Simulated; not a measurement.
# NbO6YbBa2, r2SCAN: a self-consistent calculation at fixed positions

Program: an electronic-structure code (development build), plane waves with its own PAW datasets. The cell is a known structure type with other elements put in, then strained and with its atoms displaced. It was generated, and needn't be a real material.

## Input

Lengths are in Å, energies in eV and positions fractional. Keys for the starting density, mixing and convergence are left out.

```yaml
crystal:
  lattice:
    - [-0.16486, 6.175446, 0.060366]
    - [5.969422, -0.16486, -0.007271]
    - [2.907444, 2.962423, -4.357236]
  atoms:
    - { symbol: Nb, position: [0.485974, 0.493525, 0.001652] }
    - { symbol: O, position: [0.266761, 0.276013, 0.458702] }
    - { symbol: O, position: [0.7474, 0.723099, 0.532142] }
    - { symbol: Yb, position: [0.988396, 0.000592, 0.005845] }
    - { symbol: O, position: [0.293843, 0.235339, 0.007325] }
    - { symbol: O, position: [0.248173, 0.699604, 0.001696] }
    - { symbol: O, position: [0.693644, 0.750124, 0.00123] }
    - { symbol: O, position: [0.748179, 0.310422, 0.994303] }
    - { symbol: Ba, position: [0.757149, 0.247792, 0.497763] }
    - { symbol: Ba, position: [0.24889, 0.749312, 0.496588] }
kpoints:
  mp_grid: { grid: [4, 4, 4], shift: [0.0, 0.0, 0.5] }
magnetization:
  spin_polarized: false
scf:
  occupations: { method: fermi_dirac }
  lower_state_search: standard
hamiltonian:
  pseudopotentials: { kind: paw }
  xc: r2scan
basis:
  ecutwfc: 500
```

## Result

- Free energy: -33725.6627 eV per cell, -3372.5663 eV per atom (its zero depends on the PAW datasets)
- Energy extrapolated to zero smearing: -33725.5160 eV per cell
- Valence electrons: 93
- k-points at the start of the run: 32
- Spin: not polarised

Electrons near each atom are the smooth valence density's integral over a sphere (radii in Å: Nb 1.40, O 0.95, Yb 1.40, Ba 1.40). The spheres may overlap, only waves up to 11 Å⁻¹ are summed, and the values aren't ionic charges.

| Atom | Electrons |
|---|---|
| Nb 1 | 12.17 |
| O 2 | 5.70 |
| O 3 | 5.69 |
| Yb 4 | 21.95 |
| O 5 | 5.78 |
| O 6 | 5.71 |
| O 7 | 5.74 |
| O 8 | 5.70 |
| Ba 9 | 7.32 |
| Ba 10 | 7.32 |

Long-wave Fourier components of the smooth valence density, as its integral over the cell times exp(-iG·r), in electrons:

| h k l | d, Å | Re | Im |
|---|---|---|---|
| 1 0 0 | 5.091 | 6.75 | 0.54 |
| 1 0 1 | 4.999 | 4.38 | -0.01 |
| 0 1 1 | 4.934 | 6.57 | -1.04 |
| 0 1 0 | 4.927 | 5.49 | -0.30 |
| 1 -1 0 | 4.408 | 27.7 | 1.23 |
| 0 0 1 | 4.383 | 28.1 | -1.48 |
| 1 1 1 | 4.175 | 27.4 | 0.75 |
| 1 -1 -1 | 3.132 | 21.5 | 2.60 |
| 1 -1 1 | 3.085 | 21.7 | 0.24 |
| 2 0 1 | 3.084 | 22.9 | 1.52 |
| 1 1 0 | 3.042 | 20.9 | 1.39 |
| 1 1 2 | 3.005 | 20.9 | 0.45 |
| 0 2 1 | 2.981 | 22.5 | 0.08 |
| 2 -1 0 | 2.683 | 7.00 | 1.43 |

This state isn't known to be the ground state.
